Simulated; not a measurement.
# Rh2Ca2O6, PBE: a self-consistent calculation at fixed positions

Program: an electronic-structure code (development build), plane waves with its own PAW datasets. The cell is a known structure type with other elements put in, at an estimated volume. It was generated, and needn't be a real material.

## Input

Lengths are in Å, energies in eV and positions fractional. Keys for the starting density, mixing and convergence are left out.

```yaml
crystal:
  lattice:
    - [5.613498, 0.0, 0.0]
    - [0.0, 5.613498, 0.0]
    - [0.0, 0.0, 3.978289]
  atoms:
    - { symbol: Rh, position: [0.0, 0.0, 0.0] }
    - { symbol: Rh, position: [0.5, 0.5, 0.0] }
    - { symbol: Ca, position: [0.0, 0.5, 0.5] }
    - { symbol: Ca, position: [0.5, 0.0, 0.5] }
    - { symbol: O, position: [0.0, 0.0, 0.5] }
    - { symbol: O, position: [0.5, 0.5, 0.5] }
    - { symbol: O, position: [0.2741, 0.7741, 0.0] }
    - { symbol: O, position: [0.2259, 0.2741, 0.0] }
    - { symbol: O, position: [0.7259, 0.2259, 0.0] }
    - { symbol: O, position: [0.7741, 0.7259, 0.0] }
kpoints:
  mp_grid: { grid: [3, 3, 5], shift: [0.5, 0.5, 0.5] }
magnetization:
  spin_polarized: false
scf:
  occupations: { method: fermi_dirac }
  lower_state_search: "off"
hamiltonian:
  pseudopotentials: { kind: paw }
  xc: pbe
total_charge: 2
basis:
  ecutwfc: 420
```

## Result

- Free energy: -19863.6911 eV per cell, -1986.3691 eV per atom (its zero depends on the PAW datasets)
- Energy extrapolated to zero smearing: -19863.4929 eV per cell
- Valence electrons: 88
- k-points at the start of the run: 9
- Spin: not polarised

Electrons near each atom are the smooth valence density's integral over a sphere (radii in Å: Rh 1.40, Ca 1.40, O 0.95). The spheres may overlap, only waves up to 11 Å⁻¹ are summed, and the values aren't ionic charges.

| Atom | Electrons |
|---|---|
| Rh 1 | 16.51 |
| Rh 2 | 16.51 |
| Ca 3 | 8.19 |
| Ca 4 | 8.19 |
| O 5 | 5.56 |
| O 6 | 5.56 |
| O 7 | 5.55 |
| O 8 | 5.55 |
| O 9 | 5.55 |
| O 10 | 5.55 |

Long-wave Fourier components of the smooth valence density, as its integral over the cell times exp(-iG·r), in electrons:

| h k l | d, Å | Re | Im |
|---|---|---|---|
| 0 0 1 | 3.978 | 21.6 | 0.00 |
| 1 1 0 | 3.969 | 21.1 | 0.00 |
| 1 -1 0 | 3.969 | 21.1 | 0.00 |
| 1 1 1 | 2.810 | 21.3 | 0.00 |
| 1 1 -1 | 2.810 | 21.3 | 0.00 |
| 1 -1 1 | 2.810 | 21.3 | 0.00 |
| 1 -1 -1 | 2.810 | 21.3 | 0.00 |
| 0 2 0 | 2.807 | 22.5 | 0.00 |
| 2 0 0 | 2.807 | 22.5 | 0.00 |
| 1 2 0 | 2.510 | 4.61 | 0.00 |
| 1 -2 0 | 2.510 | -4.61 | 0.00 |
| 2 1 0 | 2.510 | -4.61 | 0.00 |
| 2 -1 0 | 2.510 | 4.61 | 0.00 |
| 0 2 1 | 2.293 | -13.1 | 0.00 |

This state isn't known to be the ground state.
